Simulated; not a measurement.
# Ni2C2O6, a composed functional: a self-consistent calculation at fixed positions

Program: an electronic-structure code (development build), plane waves with its own PAW datasets. The cell is strained, with displaced atoms. It was generated, and needn't be a real material.

## Input

Lengths are in Å, energies in eV and positions fractional. Keys for the starting density, mixing and convergence are left out.

```yaml
crystal:
  lattice:
    - [2.341172, 4.059817, 0.005739]
    - [-2.346549, 4.062921, 0.003897]
    - [-2.342791, 1.361277, 5.000611]
  atoms:
    - { symbol: Ni, position: [0.029888, 0.990873, 0.014858] }
    - { symbol: Ni, position: [0.500221, 0.004948, 0.500018] }
    - { symbol: C, position: [0.266839, 0.517876, 0.738225] }
    - { symbol: C, position: [0.748278, 0.504973, 0.241113] }
    - { symbol: O, position: [0.5221, 0.24586, 0.746549] }
    - { symbol: O, position: [0.253683, 0.75947, 0.763781] }
    - { symbol: O, position: [0.959841, 0.514763, 0.742524] }
    - { symbol: O, position: [0.460536, 0.793389, 0.220501] }
    - { symbol: O, position: [0.770089, 0.201384, 0.264468] }
    - { symbol: O, position: [0.014913, 0.524321, 0.225266] }
kpoints:
  mp_grid: { grid: [5, 5, 4], shift: [0.0, 0.0, 0.5] }
magnetization:
  spin_polarized: false
scf:
  occupations: { method: fermi_dirac }
  lower_state_search: "off"
hamiltonian:
  pseudopotentials: { kind: paw }
  xc:
    exchange: { pbe: { weight: 1.0, kappa: 0.968, mu: 0.2023 } }
    correlation: { pbe: { weight: 1.0, beta: 0.0737 } }
basis:
  ecutwfc: 420
```

## Result

- Free energy: -15557.4560 eV per cell, -1555.7456 eV per atom (its zero depends on the PAW datasets)
- Energy extrapolated to zero smearing: -15557.3138 eV per cell
- Valence electrons: 80
- k-points at the start of the run: 50
- Spin: not polarised

Electrons near each atom are the smooth valence density's integral over a sphere (radii in Å: Ni 1.38, C 1.06, O 0.95). The spheres may overlap, only waves up to 11 Å⁻¹ are summed, and the values aren't ionic charges.

| Atom | Electrons |
|---|---|
| Ni 1 | 17.65 |
| Ni 2 | 17.32 |
| C 3 | 6.26 |
| C 4 | 5.67 |
| O 5 | 6.03 |
| O 6 | 6.13 |
| O 7 | 5.75 |
| O 8 | 5.94 |
| O 9 | 5.88 |
| O 10 | 5.92 |

Long-wave Fourier components of the smooth valence density, as the integral over the cell of the density times exp(-iG·r), in electrons:

| h k l | d, Å | Re | Im |
|---|---|---|---|
| 0 0 1 | 5.000 | 1.30 | -1.28 |
| 0 1 1 | 3.922 | -0.27 | -0.64 |
| 1 0 0 | 3.919 | -0.01 | -2.54 |
| 1 1 0 | 3.918 | 0.88 | -0.62 |
| 1 1 1 | 3.575 | 16.9 | -3.74 |
| 0 1 0 | 3.571 | 17.7 | 1.94 |
| 1 0 -1 | 3.566 | 17.8 | -1.11 |
| 1 0 1 | 2.757 | 34.0 | -5.48 |
| 0 1 2 | 2.756 | 36.3 | -1.14 |
| 1 1 -1 | 2.752 | 34.4 | -2.86 |
| 0 0 2 | 2.500 | -1.47 | -4.47 |
| 1 1 2 | 2.416 | -2.46 | -1.48 |
| 0 1 -1 | 2.413 | -0.51 | 5.53 |
| 1 0 -2 | 2.410 | 0.16 | -0.26 |

This state isn't known to be the ground state. Spin polarisation was switched off, and a magnetic state may lie much lower.
